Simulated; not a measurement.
# Se15Hg4In8, r2SCAN: a self-consistent calculation at fixed positions

Program: an electronic-structure code (development build), plane waves with its own PAW datasets. The cell is a crystal's, with a point defect. It was generated, and needn't be a real material.

## Input

Lengths are in Å, energies in eV and positions fractional. Keys for the starting density, mixing and convergence are left out.

```yaml
crystal:
  lattice:
    - [-2.998326, 2.890038, 6.080594]
    - [8.857359, 2.767491, 6.073232]
    - [2.875778, 8.88243, -6.244165]
  atoms:
    - { symbol: Se, position: [0.152416, 0.203393, 0.055507] }
    - { symbol: Se, position: [0.616111, 0.705495, 0.061362] }
    - { symbol: Se, position: [0.606911, 0.187538, 0.552982] }
    - { symbol: Se, position: [0.114685, 0.696113, 0.565417] }
    - { symbol: Se, position: [0.124463, 0.04666, 0.436667] }
    - { symbol: Se, position: [0.608956, 0.557699, 0.436804] }
    - { symbol: Se, position: [0.63753, 0.043534, 0.929543] }
    - { symbol: Se, position: [0.138061, 0.527518, 0.956045] }
    - { symbol: Se, position: [0.663336, 0.423631, 0.800613] }
    - { symbol: Se, position: [0.167327, 0.921152, 0.801661] }
    - { symbol: Se, position: [0.16937, 0.44586, 0.308966] }
    - { symbol: Se, position: [0.652358, 0.926963, 0.328073] }
    - { symbol: Se, position: [0.105639, 0.31806, 0.674775] }
    - { symbol: Se, position: [0.639049, 0.303686, 0.217417] }
    - { symbol: Se, position: [0.104769, 0.821794, 0.177918] }
    - { symbol: Hg, position: [0.985928, 0.994399, 0.988409] }
    - { symbol: Hg, position: [0.476656, 0.490975, 0.003588] }
    - { symbol: Hg, position: [0.462381, 0.01819, 0.497186] }
    - { symbol: Hg, position: [0.993067, 0.471741, 0.51119] }
    - { symbol: In, position: [0.014806, 0.122648, 0.610383] }
    - { symbol: In, position: [0.481441, 0.632602, 0.611563] }
    - { symbol: In, position: [0.488006, 0.126395, 0.116032] }
    - { symbol: In, position: [0.014112, 0.628213, 0.122364] }
    - { symbol: In, position: [0.026285, 0.245332, 0.258649] }
    - { symbol: In, position: [0.52169, 0.738118, 0.251868] }
    - { symbol: In, position: [0.482691, 0.238175, 0.740801] }
    - { symbol: In, position: [0.994895, 0.752105, 0.737397] }
kpoints:
  mp_grid: { grid: [3, 2, 2], shift: [0.0, 0.5, 0.5] }
magnetization:
  spin_polarized: false
scf:
  occupations: { method: fermi_dirac }
  lower_state_search: "off"
hamiltonian:
  pseudopotentials: { kind: paw }
  xc: r2scan
basis:
  ecutwfc: 500
```

## Result

- Free energy: -182386.6367 eV per cell, -6755.0606 eV per atom (its zero depends on the PAW datasets)
- Energy extrapolated to zero smearing: -182386.6154 eV per cell
- Valence electrons: 424
- k-points at the start of the run: 6
- Spin: not polarised

Electrons near each atom are the smooth valence density's integral over a sphere (radii in Å: Se 1.40, Hg 1.40, In 1.40). The spheres may overlap, only waves up to 11 Å⁻¹ are summed, and the values aren't ionic charges.

| Atom | Electrons |
|---|---|
| Se 1 | 15.10 |
| Se 2 | 15.03 |
| Se 3 | 15.11 |
| Se 4 | 15.12 |
| Se 5 | 15.23 |
| Se 6 | 15.09 |
| Se 7 | 15.07 |
| Se 8 | 15.14 |
| Se 9 | 14.86 |
| Se 10 | 14.96 |
| Se 11 | 14.95 |
| Se 12 | 14.93 |
| Se 13 | 15.37 |
| Se 14 | 14.94 |
| Se 15 | 15.08 |
| Hg 16 | 18.63 |
| Hg 17 | 18.58 |
| Hg 18 | 18.73 |
| Hg 19 | 18.72 |
| In 20 | 11.45 |
| In 21 | 11.38 |
| In 22 | 11.46 |
| In 23 | 11.51 |
| In 24 | 11.33 |
| In 25 | 11.46 |
| In 26 | 11.41 |
| In 27 | 11.45 |

Long-wave Fourier components of the smooth valence density, as its integral over the cell times exp(-iG·r), in electrons:

| h k l | d, Å | Re | Im |
|---|---|---|---|
| 0 0 1 | 10.721 | -3.07 | -14.0 |
| 0 1 0 | 10.661 | -3.36 | -18.1 |
| 0 1 1 | 8.266 | 13.2 | 9.39 |
| 0 1 -1 | 7.008 | -11.1 | 11.6 |
| 1 0 0 | 6.888 | 8.77 | -21.4 |
| 1 0 -1 | 6.725 | -10.7 | -10.8 |
| 1 1 0 | 6.619 | 5.68 | 9.61 |
| 1 1 -1 | 6.118 | 43.9 | 1.20 |
| 0 0 2 | 5.361 | 42.1 | -32.7 |
| 1 -1 -1 | 5.338 | 8.11 | 1.03 |
| 0 2 0 | 5.331 | 32.1 | -29.4 |
| 1 1 1 | 5.246 | 15.6 | 53.1 |
| 1 -1 0 | 5.204 | -0.28 | -9.83 |
| 1 0 1 | 5.167 | 5.93 | 15.0 |

This state isn't known to be the ground state.
